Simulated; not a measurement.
# NiSiTi2S4, a composed functional: a self-consistent calculation at fixed positions

Program: an electronic-structure code (development build), plane waves with its own PAW datasets. The cell is a known structure type with other elements put in, at an estimated volume. It was generated, and needn't be a real material.

## Input

Lengths are in Å, energies in eV and positions fractional. Keys for the starting density, mixing and convergence are left out.

```yaml
crystal:
  lattice:
    - [0.0, 5.330601, 0.0]
    - [5.330601, 0.0, 0.0]
    - [2.6653, 2.6653, -5.22286254]
  atoms:
    - { symbol: Ni, position: [0.0, 0.0, 0.0] }
    - { symbol: Si, position: [0.5, 0.5, 0.0] }
    - { symbol: Ti, position: [0.75, 0.25, 0.5] }
    - { symbol: Ti, position: [0.25, 0.75, 0.5] }
    - { symbol: S, position: [0.3931, 0.3931, 0.7534] }
    - { symbol: S, position: [0.6069, 0.1465, 0.2466] }
    - { symbol: S, position: [0.8535, 0.8535, 0.7534] }
    - { symbol: S, position: [0.1465, 0.6069, 0.2466] }
kpoints:
  mp_grid: { grid: [4, 4, 4], shift: [0.0, 0.0, 0.0] }
magnetization:
  spin_polarized: false
scf:
  occupations: { method: fermi_dirac }
  lower_state_search: "off"
hamiltonian:
  pseudopotentials: { kind: paw }
  xc:
    exchange: { pbe: { weight: 1.0, kappa: 0.585, mu: 0.2341 } }
    correlation: lyp
basis:
  ecutwfc: 420
```

## Result

- Free energy: -15099.8066 eV per cell, -1887.4758 eV per atom (its zero depends on the PAW datasets)
- Energy extrapolated to zero smearing: -15099.6693 eV per cell
- Valence electrons: 70
- k-points at the start of the run: 13
- Spin: not polarised

Electrons near each atom are the smooth valence density's integral over a sphere (radii in Å: Ni 1.38, Si 1.40, Ti 1.40, S 1.32). The spheres may overlap, only waves up to 11 Å⁻¹ are summed, and the values aren't ionic charges.

| Atom | Electrons |
|---|---|
| Ni 1 | 17.46 |
| Si 2 | 3.99 |
| Ti 3 | 11.27 |
| Ti 4 | 11.27 |
| S 5 | 5.68 |
| S 6 | 5.68 |
| S 7 | 5.68 |
| S 8 | 5.68 |

Long-wave Fourier components of the smooth valence density, as its integral over the cell times exp(-iG·r), in electrons:

| h k l | d, Å | Re | Im |
|---|---|---|---|
| 0 0 1 | 5.223 | -0.63 | 0.00 |
| 0 1 0 | 4.748 | 12.1 | 0.00 |
| 0 1 1 | 4.748 | 12.1 | 0.00 |
| 1 0 0 | 4.748 | 12.1 | 0.00 |
| 1 0 1 | 4.748 | 12.1 | 0.00 |
| 1 -1 0 | 3.769 | -0.23 | 0.00 |
| 1 1 1 | 3.769 | -0.23 | 0.00 |
| 1 1 0 | 3.057 | 29.7 | 10.8 |
| 1 1 2 | 3.057 | 29.7 | -10.8 |
| 1 -1 1 | 3.057 | 29.7 | 10.8 |
| 1 -1 -1 | 3.057 | 29.7 | -10.8 |
| 0 1 2 | 2.915 | 13.4 | 0.00 |
| 0 1 -1 | 2.915 | 13.4 | 0.00 |
| 1 0 2 | 2.915 | 13.4 | 0.00 |

This state isn't known to be the ground state.
